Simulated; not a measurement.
# Pt2V2, BLYP with spin-orbit coupling: a self-consistent calculation at fixed positions

Program: an electronic-structure code (development build), plane waves with its own PAW datasets. The cell is a known structure type with other elements put in, at an estimated volume. It was generated, and needn't be a real material.

## Input

Lengths are in Å, energies in eV and positions fractional. Keys for the starting density, mixing and convergence are left out.

```yaml
crystal:
  lattice:
    - [3.14955, 0.0, 0.0]
    - [0.0, 3.14955, 0.0]
    - [0.0, 0.0, 6.2991]
  atoms:
    - { symbol: Pt, position: [0.0, 0.0, 0.0] }
    - { symbol: Pt, position: [0.0, 0.0, 0.5] }
    - { symbol: V, position: [0.5, 0.5, 0.25], spin: 2, spin_axis: [-0.75078, 0.23649, 0.61677] }
    - { symbol: V, position: [0.5, 0.5, 0.75], spin: 2, spin_axis: [-0.75078, 0.23649, 0.61677] }
kpoints:
  mp_grid: { grid: [6, 6, 3], shift: [0.5, 0.5, 0.0] }
magnetization:
  noncollinear: true
  spin_orbit: true
scf:
  occupations: { method: fermi_dirac }
hamiltonian:
  pseudopotentials: { kind: paw_fr }
  xc: blyp
basis:
  ecutwfc: 420
```

## Result

- Free energy: -31007.4307 eV per cell, -7751.8577 eV per atom (its zero depends on the PAW datasets)
- Energy extrapolated to zero smearing: -31007.3095 eV per cell
- Valence electrons: 62
- k-points at the start of the run: 54
- Spin: spinor wavefunctions
- Total spin moment of the cell: about (-4.1, 0.6, 0.1) μB

Electrons near each atom are the smooth valence density's integral over a sphere (radii in Å: Pt 1.40, V 1.40). The spheres may overlap, only waves up to 11 Å⁻¹ are summed, and the values aren't ionic charges. The spin moments are the program's own, under a smooth weight round each atom that overlaps its neighbours', so an atom can show some of a neighbour's spin and they needn't add up to the total.

| Atom | Electrons | Spin moment (x, y, z), μB |
|---|---|---|
| Pt 1 | 17.08 | -0.22, 0.03, 0.00 |
| Pt 2 | 17.08 | -0.22, 0.03, 0.00 |
| V 3 | 12.15 | -1.50, 0.22, 0.02 |
| V 4 | 12.15 | -1.50, 0.22, 0.02 |

Long-wave Fourier components of the smooth valence density, as the integral over the cell of the density times exp(-iG·r), in electrons:

| h k l | d, Å | Re | Im |
|---|---|---|---|
| 0 0 2 | 3.150 | 5.43 | 0.00 |
| 0 1 0 | 3.150 | 5.46 | 0.00 |
| 1 0 0 | 3.150 | 5.45 | 0.00 |
| 0 1 2 | 2.227 | 28.0 | 0.00 |
| 0 1 -2 | 2.227 | 28.0 | 0.00 |
| 1 0 2 | 2.227 | 28.0 | 0.00 |
| 1 0 -2 | 2.227 | 28.0 | 0.00 |
| 1 1 0 | 2.227 | 28.0 | 0.00 |
| 1 -1 0 | 2.227 | 28.0 | 0.00 |
| 1 1 2 | 1.818 | 0.32 | 0.00 |
| 1 1 -2 | 1.818 | 0.32 | 0.00 |
| 1 -1 2 | 1.818 | 0.32 | 0.00 |
| 1 -1 -2 | 1.818 | 0.32 | 0.00 |
| 0 0 4 | 1.575 | 15.8 | 0.00 |

This state isn't known to be the ground state.
